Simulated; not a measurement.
# Cl12K4Mn2, r2SCAN: a self-consistent calculation at fixed positions

Program: an electronic-structure code (development build), plane waves with its own PAW datasets. The cell is disordered. It was generated, and needn't be a real material.

## Input

Lengths are in Å, energies in eV and positions fractional. Keys for the starting density, mixing and convergence are left out.

```yaml
crystal:
  lattice:
    - [8.419285, 2.659388, -0.370392]
    - [-0.005011, 8.595801, 0.435718]
    - [-0.351775, 2.426828, 6.826809]
  atoms:
    - { symbol: Cl, position: [0.042028, 0.509117, 0.985234] }
    - { symbol: Cl, position: [0.65654, 0.019437, 0.546813] }
    - { symbol: Cl, position: [0.188089, 0.289262, 0.83164] }
    - { symbol: Cl, position: [0.305784, 0.790759, 0.520071] }
    - { symbol: Cl, position: [0.199633, 0.020274, 0.160433] }
    - { symbol: Cl, position: [0.87878, 0.292877, 0.562562] }
    - { symbol: Cl, position: [0.591816, 0.298336, 0.62096] }
    - { symbol: Cl, position: [0.148334, 0.772408, 0.838884] }
    - { symbol: Cl, position: [0.178065, 0.134636, 0.593517] }
    - { symbol: Cl, position: [0.766783, 0.540048, 0.838058] }
    - { symbol: Cl, position: [0.905071, 0.210071, 0.049419] }
    - { symbol: Cl, position: [0.726587, 0.436578, 0.209847] }
    - { symbol: K, position: [0.791061, 0.721854, 0.363568] }
    - { symbol: K, position: [0.47306, 0.845778, 0.922408] }
    - { symbol: K, position: [0.247188, 0.507895, 0.356191] }
    - { symbol: K, position: [0.517232, 0.235578, 0.077229] }
    - { symbol: Mn, position: [0.973137, 0.994445, 0.461922] }
    - { symbol: Mn, position: [0.847195, 0.982865, 0.87778] }
kpoints:
  mp_grid: { grid: [2, 3, 3], shift: [0.5, 0.5, 0.5] }
magnetization:
  spin_polarized: false
scf:
  occupations: { method: gaussian, width: 0.2809 }
  lower_state_search: "off"
hamiltonian:
  pseudopotentials: { kind: paw }
  xc: r2scan
basis:
  ecutwfc: 500
```

## Result

- Free energy: -26981.7139 eV per cell, -1498.9841 eV per atom (its zero depends on the PAW datasets)
- Energy extrapolated to zero smearing: -26981.3595 eV per cell
- Valence electrons: 150
- k-points at the start of the run: 9
- Spin: not polarised

Electrons near each atom are the smooth valence density's integral over a sphere (radii in Å: Cl 1.28, K 1.40, Mn 1.40). The spheres may overlap, only waves up to 11 Å⁻¹ are summed, and the values aren't ionic charges.

| Atom | Electrons |
|---|---|
| Cl 1 | 6.12 |
| Cl 2 | 6.19 |
| Cl 3 | 6.12 |
| Cl 4 | 6.13 |
| Cl 5 | 6.11 |
| Cl 6 | 6.11 |
| Cl 7 | 6.20 |
| Cl 8 | 6.16 |
| Cl 9 | 6.14 |
| Cl 10 | 6.16 |
| Cl 11 | 6.15 |
| Cl 12 | 6.17 |
| K 13 | 7.81 |
| K 14 | 7.80 |
| K 15 | 7.80 |
| K 16 | 7.80 |
| Mn 17 | 13.67 |
| Mn 18 | 13.69 |

Long-wave Fourier components of the smooth valence density, as the integral over the cell of the density times exp(-iG·r), in electrons:

| h k l | d, Å | Re | Im |
|---|---|---|---|
| 1 0 0 | 8.383 | 23.9 | 12.1 |
| 0 1 0 | 7.547 | 20.9 | -10.1 |
| 1 1 0 | 6.774 | 17.4 | 1.27 |
| 0 0 1 | 6.662 | -0.71 | 10.6 |
| 0 1 1 | 6.407 | -6.87 | 8.16 |
| 1 1 1 | 5.538 | -14.7 | -1.87 |
| 1 0 -1 | 5.526 | -1.89 | -0.40 |
| 1 0 1 | 4.953 | -6.42 | 4.83 |
| 1 -1 0 | 4.892 | 5.93 | 4.05 |
| 1 -1 -1 | 4.736 | -2.27 | 1.79 |
| 2 1 0 | 4.284 | 5.90 | 2.39 |
| 0 1 -1 | 4.233 | -6.55 | -11.7 |
| 1 1 -1 | 4.224 | -10.1 | -1.10 |
| 2 0 0 | 4.191 | -11.5 | 4.52 |

This state isn't known to be the ground state. Spin polarisation was switched off, and a magnetic state may lie much lower.
